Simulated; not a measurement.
# ZnLiSnAu, r2SCAN: a self-consistent calculation at fixed positions

Program: an electronic-structure code (development build), plane waves with its own PAW datasets. The cell is a known structure type with other elements put in, then strained and with its atoms displaced. It was generated, and needn't be a real material.

## Input

Lengths are in Å, energies in eV and positions fractional. Keys for the starting density, mixing and convergence are left out.

```yaml
crystal:
  lattice:
    - [-0.052887, 3.256629, 3.17798]
    - [3.14383, 0.000992, 3.124101]
    - [3.111662, 3.170582, 0.03316]
  atoms:
    - { symbol: Zn, position: [0.492943, 0.50093, 0.50146] }
    - { symbol: Li, position: [0.748502, 0.743208, 0.749946] }
    - { symbol: Sn, position: [0.991203, 0.99884, 0.008472] }
    - { symbol: Au, position: [0.24734, 0.244309, 0.256586] }
kpoints:
  mp_grid: { grid: [5, 5, 5], shift: [0.5, 0.5, 0.0] }
magnetization:
  spin_polarized: false
scf:
  occupations: { method: fermi_dirac, width: 0.13 }
  lower_state_search: "off"
hamiltonian:
  pseudopotentials: { kind: paw }
  xc: r2scan
basis:
  ecutwfc: 500
```

## Result

- Free energy: -22733.6810 eV per cell, -5683.4203 eV per atom (its zero depends on the PAW datasets)
- Energy extrapolated to zero smearing: -22733.6528 eV per cell
- Valence electrons: 48
- k-points at the start of the run: 63
- Spin: not polarised

Electrons near each atom are the smooth valence density's integral over a sphere (radii in Å: Zn 1.40, Li 1.40, Sn 1.40, Au 1.40). The spheres may overlap, only waves up to 11 Å⁻¹ are summed, and the values aren't ionic charges.

| Atom | Electrons |
|---|---|
| Zn 1 | 11.27 |
| Li 2 | 2.88 |
| Sn 3 | 12.48 |
| Au 4 | 18.08 |

Long-wave Fourier components of the smooth valence density, as its integral over the cell times exp(-iG·r), in electrons:

| h k l | d, Å | Re | Im |
|---|---|---|---|
| 1 0 0 | 3.730 | 0.44 | -11.6 |
| 1 1 1 | 3.649 | 0.15 | 11.4 |
| 0 1 0 | 3.647 | 0.58 | -11.4 |
| 0 0 1 | 3.599 | -0.42 | -11.9 |
| 1 0 1 | 3.211 | 3.08 | 0.61 |
| 0 1 1 | 3.153 | 3.07 | -0.55 |
| 1 1 0 | 3.134 | 3.06 | 0.13 |
| 1 -1 0 | 2.280 | 23.3 | 0.44 |
| 2 1 1 | 2.274 | 23.2 | 1.25 |
| 1 0 -1 | 2.229 | 22.7 | 1.52 |
| 1 1 2 | 2.221 | 22.6 | -0.29 |
| 1 2 1 | 2.216 | 22.6 | 0.79 |
| 0 1 -1 | 2.213 | 22.5 | 1.08 |
| 2 0 1 | 1.959 | -1.12 | 5.04 |

This state isn't known to be the ground state.
